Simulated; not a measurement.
# Ti2Ge2Y2, r2SCAN0: a self-consistent calculation at fixed positions

Program: an electronic-structure code (development build), plane waves with its own PAW datasets. The cell is a known structure type with other elements put in, then strained and with its atoms displaced. It was generated, and needn't be a real material.

## Input

Lengths are in Å, energies in eV and positions fractional. Keys for the starting density, mixing and convergence are left out.

```yaml
crystal:
  lattice:
    - [3.974828, -0.06044, -0.112259]
    - [-0.06044, 4.030026, -0.104629]
    - [-0.21403, -0.199483, 7.663593]
  atoms:
    - { symbol: Ti, position: [0.742663, 0.302337, 0.007663] }
    - { symbol: Ti, position: [0.196329, 0.71106, 0.992748] }
    - { symbol: Ge, position: [0.271543, 0.225907, 0.231457] }
    - { symbol: Ge, position: [0.711049, 0.759385, 0.776683] }
    - { symbol: "Y", position: [0.168919, 0.271495, 0.642588] }
    - { symbol: "Y", position: [0.768797, 0.697537, 0.341839] }
kpoints:
  mp_grid: { grid: [3, 3, 1], shift: [0, 0, 0] }
magnetization:
  spin_polarized: false
scf:
  occupations: { method: fermi_dirac }
hamiltonian:
  pseudopotentials: { kind: paw }
  xc: r2scan0
basis:
  ecutwfc: 500
```

## Result

The hybrid ran on the mesh above. Its free energy and density were then corrected to a 5×5×3 mesh, by adding the change that an r2SCAN run showed between the two meshes.

- Free energy: -21331.7815 eV per cell, -3555.2969 eV per atom (its zero depends on the PAW datasets)
- Valence electrons: 74
- k-points at the start of the run: 5
- Spin: not polarised

Electrons near each atom are the smooth valence density's integral over a sphere (radii in Å: Ti 1.40, Ge 1.40, Y 1.40). The spheres may overlap, only waves up to 11 Å⁻¹ are summed, and the values aren't ionic charges.

| Atom | Electrons |
|---|---|
| Ti 1 | 11.06 |
| Ti 2 | 11.03 |
| Ge 3 | 13.28 |
| Ge 4 | 13.29 |
| Y 5 | 8.83 |
| Y 6 | 8.91 |

Long-wave Fourier components of the smooth valence density, as its integral over the cell times exp(-iG·r), in electrons:

| h k l | d, Å | Re | Im |
|---|---|---|---|
| 0 0 1 | 7.646 | 14.5 | -0.68 |
| 0 1 0 | 4.024 | -6.01 | 0.06 |
| 1 0 0 | 3.969 | 2.47 | 1.08 |
| 0 0 2 | 3.823 | -8.35 | 0.65 |
| 0 1 -1 | 3.642 | 9.13 | 1.25 |
| 1 0 -1 | 3.608 | 10.0 | 0.20 |
| 0 1 1 | 3.486 | -14.6 | 1.44 |
| 1 0 1 | 3.443 | -10.9 | 1.79 |
| 1 -1 0 | 2.873 | 13.2 | -2.25 |
| 0 1 -2 | 2.849 | 10.1 | 0.48 |
| 1 0 -2 | 2.836 | 16.9 | 1.78 |
| 1 1 0 | 2.781 | -15.7 | -2.78 |
| 0 1 2 | 2.701 | -19.4 | -1.26 |
| 1 -1 -1 | 2.692 | -5.69 | -2.82 |

This state isn't known to be the ground state.
